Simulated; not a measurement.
# NRhZn3, PBEsol: a self-consistent calculation at fixed positions

Program: an electronic-structure code (development build), plane waves with its own PAW datasets. The cell is a known structure type with other elements put in, at an estimated volume. It was generated, and needn't be a real material.

## Input

Lengths are in Å, energies in eV and positions fractional. Keys for the starting density, mixing and convergence are left out.

```yaml
crystal:
  lattice:
    - [3.985492, 0.0, 0.0]
    - [0.0, 3.985492, 0.0]
    - [0.0, 0.0, 3.985492]
  atoms:
    - { symbol: "N", position: [0.0, 0.0, 0.0] }
    - { symbol: Rh, position: [0.5, 0.5, 0.5] }
    - { symbol: Zn, position: [0.0, 0.5, 0.5] }
    - { symbol: Zn, position: [0.5, 0.0, 0.5] }
    - { symbol: Zn, position: [0.5, 0.5, 0.0] }
kpoints:
  mp_grid: { grid: [5, 5, 5], shift: [0.0, 0.0, 0.0] }
magnetization:
  spin_polarized: false
scf:
  occupations: { method: tetrahedron }
  lower_state_search: "off"
hamiltonian:
  pseudopotentials: { kind: paw }
  xc: pbesol
basis:
  ecutwfc: 420
```

## Result

- Free energy: -16546.5774 eV per cell, -3309.3155 eV per atom (its zero depends on the PAW datasets)
- Valence electrons: 58
- k-points at the start of the run: 10
- Spin: not polarised

Electrons near each atom are the smooth valence density's integral over a sphere (radii in Å: N 1.02, Rh 1.40, Zn 1.40). The spheres may overlap, only waves up to 11 Å⁻¹ are summed, and the values aren't ionic charges.

| Atom | Electrons |
|---|---|
| N 1 | 4.27 |
| Rh 2 | 18.65 |
| Zn 3 | 12.70 |
| Zn 4 | 12.70 |
| Zn 5 | 12.70 |

Long-wave Fourier components of the smooth valence density, as its integral over the cell times exp(-iG·r), in electrons:

| h k l | d, Å | Re | Im |
|---|---|---|---|
| 0 0 1 | 3.986 | -18.6 | 0.00 |
| 0 1 0 | 3.986 | -18.6 | 0.00 |
| 1 0 0 | 3.986 | -18.6 | 0.00 |
| 0 1 1 | 2.818 | 5.28 | 0.00 |
| 0 1 -1 | 2.818 | 5.28 | 0.00 |
| 1 0 1 | 2.818 | 5.28 | 0.00 |
| 1 0 -1 | 2.818 | 5.28 | 0.00 |
| 1 1 0 | 2.818 | 5.28 | 0.00 |
| 1 -1 0 | 2.818 | 5.28 | 0.00 |
| 1 1 1 | 2.301 | 15.5 | 0.00 |
| 1 1 -1 | 2.301 | 15.5 | 0.00 |
| 1 -1 1 | 2.301 | 15.5 | 0.00 |
| 1 -1 -1 | 2.301 | 15.5 | 0.00 |
| 0 0 2 | 1.993 | 27.6 | 0.00 |

This state isn't known to be the ground state.
